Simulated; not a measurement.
# BaTiO3Sb2YbRh2, r2SCAN: a self-consistent calculation at fixed positions

Program: an electronic-structure code (development build), plane waves with its own PAW datasets. The cell is a stack of two films. It was generated, and needn't be a real material.

## Input

Lengths are in Å, energies in eV and positions fractional. Keys for the starting density, mixing and convergence are left out.

```yaml
crystal:
  lattice:
    - [4.263732, 0.018702, 0.005466]
    - [0.024183, 4.101049, 0.013313]
    - [0.01375, 0.033469, 10.620715]
  atoms:
    - { symbol: Ba, position: [0.513924, 0.300733, 0.080099] }
    - { symbol: Ti, position: [0.016406, 0.794836, 0.251989] }
    - { symbol: O, position: [0.069458, 0.821401, 0.086407] }
    - { symbol: O, position: [0.526187, 0.839843, 0.262672] }
    - { symbol: O, position: [0.026453, 0.34543, 0.265136] }
    - { symbol: Sb, position: [0.133005, 0.429424, 0.589796] }
    - { symbol: Sb, position: [0.658971, 0.9378, 0.876574] }
    - { symbol: Yb, position: [0.615666, 0.936801, 0.458802] }
    - { symbol: Rh, position: [0.660566, 0.435525, 0.726208] }
    - { symbol: Rh, position: [0.154209, 0.943863, 0.740223] }
kpoints:
  mp_grid: { grid: [4, 5, 2], shift: [0.5, 0.5, 0.0] }
magnetization:
  spin_polarized: false
scf:
  occupations: { method: fermi_dirac, width: 0.022 }
  lower_state_search: standard
hamiltonian:
  pseudopotentials: { kind: paw }
  xc: r2scan
basis:
  ecutwfc: 500
```

## Result

- Free energy: -49817.5730 eV per cell, -4981.7573 eV per atom (its zero depends on the PAW datasets)
- Energy extrapolated to zero smearing: -49817.5693 eV per cell
- Valence electrons: 128
- k-points at the start of the run: 20
- Spin: not polarised

Electrons near each atom are the smooth valence density's integral over a sphere (radii in Å: Ba 1.40, Ti 1.40, O 0.95, Sb 1.40, Yb 1.40, Rh 1.40). The spheres may overlap, only waves up to 11 Å⁻¹ are summed, and the values aren't ionic charges.

| Atom | Electrons |
|---|---|
| Ba 1 | 7.49 |
| Ti 2 | 11.77 |
| O 3 | 5.69 |
| O 4 | 5.72 |
| O 5 | 5.68 |
| Sb 6 | 13.40 |
| Sb 7 | 13.46 |
| Yb 8 | 22.13 |
| Rh 9 | 16.42 |
| Rh 10 | 16.40 |

Long-wave Fourier components of the smooth valence density, as its integral over the cell times exp(-iG·r), in electrons:

| h k l | d, Å | Re | Im |
|---|---|---|---|
| 0 0 1 | 10.620 | -15.8 | 13.7 |
| 0 0 2 | 5.310 | -19.4 | -3.12 |
| 1 0 0 | 4.263 | -4.50 | 11.5 |
| 0 1 0 | 4.101 | 20.9 | 14.4 |
| 1 0 1 | 3.960 | 2.28 | -5.84 |
| 1 0 -1 | 3.953 | 4.06 | 3.32 |
| 0 1 1 | 3.834 | 10.4 | -4.82 |
| 0 1 -1 | 3.817 | -10.3 | 4.85 |
| 0 0 3 | 3.540 | -8.28 | -9.71 |
| 1 0 2 | 3.329 | -37.0 | -9.26 |
| 1 0 -2 | 3.321 | 2.90 | 23.8 |
| 0 1 2 | 3.256 | -2.76 | 22.4 |
| 0 1 -2 | 3.236 | 18.9 | -27.9 |
| 1 1 0 | 2.971 | -12.1 | 7.47 |

This state isn't known to be the ground state.
